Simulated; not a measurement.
# V2F4, a composed functional: a self-consistent calculation at fixed positions

Program: an electronic-structure code (development build), plane waves with its own PAW datasets. The cell is a known structure type with other elements put in, at an estimated volume. It was generated, and needn't be a real material.

## Input

Lengths are in Å, energies in eV and positions fractional. Keys for the starting density, mixing and convergence are left out.

```yaml
crystal:
  lattice:
    - [4.45171429, 0.0, 0.0]
    - [0.0, 4.45171429, 0.0]
    - [0.0, 0.0, 2.99318322]
  atoms:
    - { symbol: V, position: [0.0, 0.0, 0.0] }
    - { symbol: V, position: [0.5, 0.5, 0.5] }
    - { symbol: F, position: [0.307, 0.307, 0.0] }
    - { symbol: F, position: [0.193, 0.807, 0.5] }
    - { symbol: F, position: [0.693, 0.693, 0.0] }
    - { symbol: F, position: [0.807, 0.193, 0.5] }
kpoints:
  mp_grid: { grid: [4, 4, 6], shift: [0.0, 0.0, 0.0] }
magnetization:
  spin_polarized: false
scf:
  occupations: { method: fermi_dirac }
  lower_state_search: "off"
hamiltonian:
  pseudopotentials: { kind: paw }
  xc:
    exchange: { pbe: { weight: 1.0, kappa: 0.543, mu: 0.1047 } }
    correlation: pbe
basis:
  ecutwfc: 420
```

## Result

- Free energy: -8933.0674 eV per cell, -1488.8446 eV per atom (its zero depends on the PAW datasets)
- Energy extrapolated to zero smearing: -8932.9023 eV per cell
- Valence electrons: 54
- k-points at the start of the run: 24
- Spin: not polarised

Electrons near each atom are the smooth valence density's integral over a sphere (radii in Å: V 1.40, F 0.96). The spheres may overlap, only waves up to 11 Å⁻¹ are summed, and the values aren't ionic charges.

| Atom | Electrons |
|---|---|
| V 1 | 13.41 |
| V 2 | 13.41 |
| F 3 | 6.82 |
| F 4 | 6.82 |
| F 5 | 6.82 |
| F 6 | 6.82 |

Long-wave Fourier components of the smooth valence density, as its integral over the cell times exp(-iG·r), in electrons:

| h k l | d, Å | Re | Im |
|---|---|---|---|
| 1 1 0 | 3.148 | 20.1 | 0.00 |
| 1 -1 0 | 3.148 | 20.1 | 0.00 |
| 0 1 1 | 2.484 | 7.79 | 0.00 |
| 0 1 -1 | 2.484 | 7.79 | 0.00 |
| 1 0 1 | 2.484 | 7.79 | 0.00 |
| 1 0 -1 | 2.484 | 7.79 | 0.00 |
| 0 2 0 | 2.226 | -0.19 | 0.00 |
| 2 0 0 | 2.226 | -0.19 | 0.00 |
| 1 1 1 | 2.169 | -15.0 | 0.00 |
| 1 1 -1 | 2.169 | -15.0 | 0.00 |
| 1 -1 1 | 2.169 | 15.0 | 0.00 |
| 1 -1 -1 | 2.169 | 15.0 | 0.00 |
| 1 2 0 | 1.991 | 9.73 | 0.00 |
| 1 -2 0 | 1.991 | -9.73 | 0.00 |

This state isn't known to be the ground state.
